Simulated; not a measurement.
# Cd13Ir, PBE: a self-consistent calculation at fixed positions

Program: an electronic-structure code (development build), plane waves with its own PAW datasets. The cell is a known structure type with other elements put in, then strained and with its atoms displaced. It was generated, and needn't be a real material.

## Input

Lengths are in Å, energies in eV and positions fractional. Keys for the starting density, mixing and convergence are left out.

```yaml
crystal:
  lattice:
    - [4.4102, 4.59426, 4.540179]
    - [4.223943, -4.342144, 4.473304]
    - [3.586119, 0.038398, -4.565858]
  atoms:
    - { symbol: Cd, position: [0.433862, 0.773784, 0.326385] }
    - { symbol: Cd, position: [0.26855, 0.593577, 0.704395] }
    - { symbol: Cd, position: [0.615842, 0.260376, 0.734068] }
    - { symbol: Cd, position: [0.784487, 0.325662, 0.267236] }
    - { symbol: Ir, position: [0.040821, 0.022655, 0.552836] }
    - { symbol: Cd, position: [0.366296, 0.981098, 0.759281] }
    - { symbol: Cd, position: [0.037806, 0.628847, 0.203159] }
    - { symbol: Cd, position: [0.628882, 0.995323, 0.210833] }
    - { symbol: Cd, position: [0.980105, 0.368515, 0.872813] }
    - { symbol: Cd, position: [0.181304, 0.241053, 0.338768] }
    - { symbol: Cd, position: [0.743323, 0.790929, 0.562455] }
    - { symbol: Cd, position: [0.595135, 0.597418, 0.948799] }
    - { symbol: Cd, position: [0.415042, 0.373483, 0.052112] }
    - { symbol: Cd, position: [0.964195, 0.053602, 0.983399] }
kpoints:
  mp_grid: { grid: [3, 3, 3], shift: [0.0, 0.0, 0.5] }
magnetization:
  spin_polarized: false
scf:
  occupations: { method: fermi_dirac }
  lower_state_search: "off"
hamiltonian:
  pseudopotentials: { kind: paw }
  xc: pbe
basis:
  ecutwfc: 420
```

## Result

- Free energy: -119238.7057 eV per cell, -8517.0504 eV per atom (its zero depends on the PAW datasets)
- Energy extrapolated to zero smearing: -119238.6126 eV per cell
- Valence electrons: 277
- k-points at the start of the run: 14
- Spin: not polarised

Electrons near each atom are the smooth valence density's integral over a sphere (radii in Å: Cd 1.40, Ir 1.40). The spheres may overlap, only waves up to 11 Å⁻¹ are summed, and the values aren't ionic charges.

| Atom | Electrons |
|---|---|
| Cd 1 | 18.81 |
| Cd 2 | 18.69 |
| Cd 3 | 18.85 |
| Cd 4 | 18.80 |
| Ir 5 | 15.75 |
| Cd 6 | 18.76 |
| Cd 7 | 18.67 |
| Cd 8 | 18.74 |
| Cd 9 | 18.81 |
| Cd 10 | 18.75 |
| Cd 11 | 18.73 |
| Cd 12 | 18.92 |
| Cd 13 | 18.94 |
| Cd 14 | 18.92 |

Long-wave Fourier components of the smooth valence density, as its integral over the cell times exp(-iG·r), in electrons:

| h k l | d, Å | Re | Im |
|---|---|---|---|
| 1 0 0 | 7.386 | -8.88 | 4.96 |
| 0 1 0 | 7.095 | -0.29 | -15.2 |
| 1 1 0 | 6.175 | 9.34 | -15.4 |
| 0 0 1 | 5.747 | 17.5 | -4.15 |
| 1 0 -1 | 4.694 | -14.5 | 15.8 |
| 0 1 -1 | 4.693 | -28.5 | -24.3 |
| 1 1 -1 | 4.538 | 12.6 | -15.9 |
| 1 -1 0 | 4.465 | -1.49 | 28.5 |
| 1 0 1 | 4.393 | 5.02 | 0.04 |
| 0 1 1 | 4.269 | -26.5 | -22.5 |
| 1 1 1 | 3.939 | 19.5 | 24.4 |
| 2 1 0 | 3.800 | 0.18 | -1.08 |
| 2 0 0 | 3.693 | 21.2 | -10.2 |
| 1 2 0 | 3.680 | -8.38 | -34.0 |

This state isn't known to be the ground state.
